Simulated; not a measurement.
# ErPt3, PBE: a self-consistent calculation at fixed positions

Program: an electronic-structure code (development build), plane waves with its own PAW datasets. The cell is strained, with displaced atoms. It was generated, and needn't be a real material.

## Input

Lengths are in Å, energies in eV and positions fractional. Keys for the starting density, mixing and convergence are left out.

```yaml
crystal:
  lattice:
    - [3.966099, -0.014256, 0.057706]
    - [-0.014256, 3.986603, -0.009923]
    - [0.057706, -0.009923, 3.955983]
  atoms:
    - { symbol: Er, position: [0.038322, 0.001777, 0.011416] }
    - { symbol: Pt, position: [0.986654, 0.480725, 0.489995] }
    - { symbol: Pt, position: [0.51085, 0.98978, 0.51407] }
    - { symbol: Pt, position: [0.506301, 0.490336, 0.007422] }
kpoints:
  mp_grid: { grid: [5, 5, 5], shift: [0.0, 0.0, 0.0] }
magnetization:
  spin_polarized: false
scf:
  occupations: { method: fermi_dirac }
  lower_state_search: "off"
hamiltonian:
  pseudopotentials: { kind: paw }
  xc: pbe
basis:
  ecutwfc: 420
```

## Result

- Free energy: -49657.6149 eV per cell, -12414.4037 eV per atom (its zero depends on the PAW datasets)
- Energy extrapolated to zero smearing: -49657.2846 eV per cell
- Valence electrons: 76
- k-points at the start of the run: 63
- Spin: not polarised

Electrons near each atom are the smooth valence density's integral over a sphere (radii in Å: Er 1.40, Pt 1.40). The spheres may overlap, only waves up to 11 Å⁻¹ are summed, and the values aren't ionic charges.

| Atom | Electrons |
|---|---|
| Er 1 | 20.50 |
| Pt 2 | 17.19 |
| Pt 3 | 17.19 |
| Pt 4 | 17.20 |

Long-wave Fourier components of the smooth valence density, as its integral over the cell times exp(-iG·r), in electrons:

| h k l | d, Å | Re | Im |
|---|---|---|---|
| 0 1 0 | 3.986 | 3.74 | -1.77 |
| 1 0 0 | 3.965 | 3.15 | -1.52 |
| 0 0 1 | 3.955 | 3.67 | -1.50 |
| 1 0 1 | 2.842 | 3.05 | -6.55 |
| 1 -1 0 | 2.821 | 3.38 | -2.46 |
| 0 1 -1 | 2.814 | 3.84 | -1.22 |
| 1 1 0 | 2.801 | 3.47 | -5.28 |
| 0 1 1 | 2.801 | 3.48 | 0.81 |
| 1 0 -1 | 2.760 | 3.51 | -2.38 |
| 1 -1 1 | 2.323 | 35.2 | -6.26 |
| 1 1 1 | 2.305 | 34.7 | -2.56 |
| 1 -1 -1 | 2.271 | 34.8 | -3.36 |
| 1 1 -1 | 2.268 | 34.6 | 0.22 |
| 0 2 0 | 1.993 | 28.8 | 2.88 |

This state isn't known to be the ground state.
